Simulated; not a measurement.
# Cl6K2TiBr, PBE: a self-consistent calculation at fixed positions

Program: an electronic-structure code (development build), plane waves with its own PAW datasets. The cell is a crystal's, with a point defect. It was generated, and needn't be a real material.

## Input

Lengths are in Å, energies in eV and positions fractional. Keys for the starting density, mixing and convergence are left out.

```yaml
crystal:
  lattice:
    - [-0.035899, 5.328619, 5.257319]
    - [4.96549, 0.227012, 4.994408]
    - [5.173282, 5.273501, 0.01922]
  atoms:
    - { symbol: Cl, position: [0.7434, 0.209317, 0.260937] }
    - { symbol: Cl, position: [0.25952, 0.747821, 0.25994] }
    - { symbol: Cl, position: [0.210614, 0.772859, 0.752601] }
    - { symbol: Cl, position: [0.76017, 0.232234, 0.789204] }
    - { symbol: Cl, position: [0.228652, 0.27215, 0.750178] }
    - { symbol: Cl, position: [0.774324, 0.787405, 0.216549] }
    - { symbol: K, position: [0.285157, 0.223794, 0.248822] }
    - { symbol: K, position: [0.767042, 0.721803, 0.754193] }
    - { symbol: Ti, position: [0.980942, 0.032137, 0.00322] }
    - { symbol: Br, position: [0.415435, 0.437233, 0.67814] }
kpoints:
  mp_grid: { grid: [3, 3, 3], shift: [0.5, 0.0, 0.0] }
magnetization:
  spin_polarized: false
scf:
  occupations: { method: fermi_dirac }
  lower_state_search: "off"
hamiltonian:
  pseudopotentials: { kind: paw }
  xc: pbe
basis:
  ecutwfc: 420
```

## Result

- Free energy: -14844.2349 eV per cell, -1484.4235 eV per atom (its zero depends on the PAW datasets)
- Energy extrapolated to zero smearing: -14844.1537 eV per cell
- Valence electrons: 79
- k-points at the start of the run: 14
- Spin: not polarised

Electrons near each atom are the smooth valence density's integral over a sphere (radii in Å: Cl 1.28, K 1.40, Ti 1.40, Br 1.40). The spheres may overlap, only waves up to 11 Å⁻¹ are summed, and the values aren't ionic charges.

| Atom | Electrons |
|---|---|
| Cl 1 | 6.27 |
| Cl 2 | 6.18 |
| Cl 3 | 6.35 |
| Cl 4 | 6.32 |
| Cl 5 | 6.54 |
| Cl 6 | 6.26 |
| K 7 | 7.78 |
| K 8 | 7.78 |
| Ti 9 | 11.02 |
| Br 10 | 6.65 |

Long-wave Fourier components of the smooth valence density, as its integral over the cell times exp(-iG·r), in electrons:

| h k l | d, Å | Re | Im |
|---|---|---|---|
| 1 0 0 | 6.056 | 7.49 | -1.22 |
| 1 1 1 | 5.997 | 7.79 | 0.04 |
| 0 0 1 | 5.973 | 10.0 | 4.43 |
| 0 1 0 | 5.655 | 8.25 | -3.81 |
| 1 0 1 | 5.179 | 11.3 | 5.25 |
| 1 1 0 | 5.106 | 10.3 | 7.50 |
| 0 1 1 | 5.081 | 10.6 | -9.72 |
| 2 1 1 | 3.742 | 14.7 | 5.04 |
| 1 0 -1 | 3.693 | 11.0 | 3.24 |
| 1 1 2 | 3.693 | 12.4 | -2.93 |
| 1 -1 0 | 3.564 | 13.6 | 1.07 |
| 0 1 -1 | 3.538 | 11.2 | 5.56 |
| 1 2 1 | 3.516 | 14.8 | 0.06 |
| 2 1 2 | 3.180 | 3.95 | 2.79 |

This state isn't known to be the ground state.
